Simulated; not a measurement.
# IrGa2Cr, r2SCAN: a self-consistent calculation at fixed positions

Program: an electronic-structure code (development build), plane waves with its own PAW datasets. The cell is a known structure type with other elements put in, at an estimated volume. It was generated, and needn't be a real material.

## Input

Lengths are in Å, energies in eV and positions fractional. Keys for the starting density, mixing and convergence are left out.

```yaml
crystal:
  lattice:
    - [3.456651, 0.0, 0.0]
    - [-1.728325, 2.993547, 0.0]
    - [0.0, -1.995694, 6.62639]
  atoms:
    - { symbol: Ir, position: [0.0, 0.0, 0.0] }
    - { symbol: Ga, position: [0.10792, 0.21584, 0.32376] }
    - { symbol: Ga, position: [0.89208, 0.78416, 0.67624] }
    - { symbol: Cr, position: [0.5, 0.0, 0.5] }
kpoints:
  mp_grid: { grid: [6, 6, 3], shift: [0.0, 0.5, 0.5] }
magnetization:
  spin_polarized: false
scf:
  occupations: { method: fermi_dirac }
  lower_state_search: "off"
hamiltonian:
  pseudopotentials: { kind: paw }
  xc: r2scan
basis:
  ecutwfc: 500
```

## Result

- Free energy: -22905.1290 eV per cell, -5726.2822 eV per atom (its zero depends on the PAW datasets)
- Energy extrapolated to zero smearing: -22905.0347 eV per cell
- Valence electrons: 57
- k-points at the start of the run: 33
- Spin: not polarised

Electrons near each atom are the smooth valence density's integral over a sphere (radii in Å: Ir 1.40, Ga 1.40, Cr 1.40). The spheres may overlap, only waves up to 11 Å⁻¹ are summed, and the values aren't ionic charges.

| Atom | Electrons |
|---|---|
| Ir 1 | 15.99 |
| Ga 2 | 12.84 |
| Ga 3 | 12.84 |
| Cr 4 | 13.84 |

Long-wave Fourier components of the smooth valence density, as its integral over the cell times exp(-iG·r), in electrons:

| h k l | d, Å | Re | Im |
|---|---|---|---|
| 0 0 1 | 6.626 | -8.19 | 0.00 |
| 0 0 2 | 3.313 | 9.43 | 0.00 |
| 0 1 -1 | 2.960 | 14.6 | 0.00 |
| 1 -1 0 | 2.960 | 14.5 | 0.00 |
| 1 0 0 | 2.960 | 14.5 | 0.00 |
| 0 1 0 | 2.866 | 22.4 | 0.00 |
| 1 0 -1 | 2.866 | 22.4 | 0.00 |
| 1 -1 1 | 2.866 | 22.4 | 0.00 |
| 0 1 -2 | 2.564 | 1.71 | 0.00 |
| 1 0 1 | 2.564 | 1.69 | 0.00 |
| 1 -1 -1 | 2.564 | 1.69 | 0.00 |
| 0 1 1 | 2.392 | -15.5 | 0.00 |
| 1 0 -2 | 2.392 | -15.6 | 0.00 |
| 1 -1 2 | 2.392 | -15.6 | 0.00 |

This state isn't known to be the ground state.
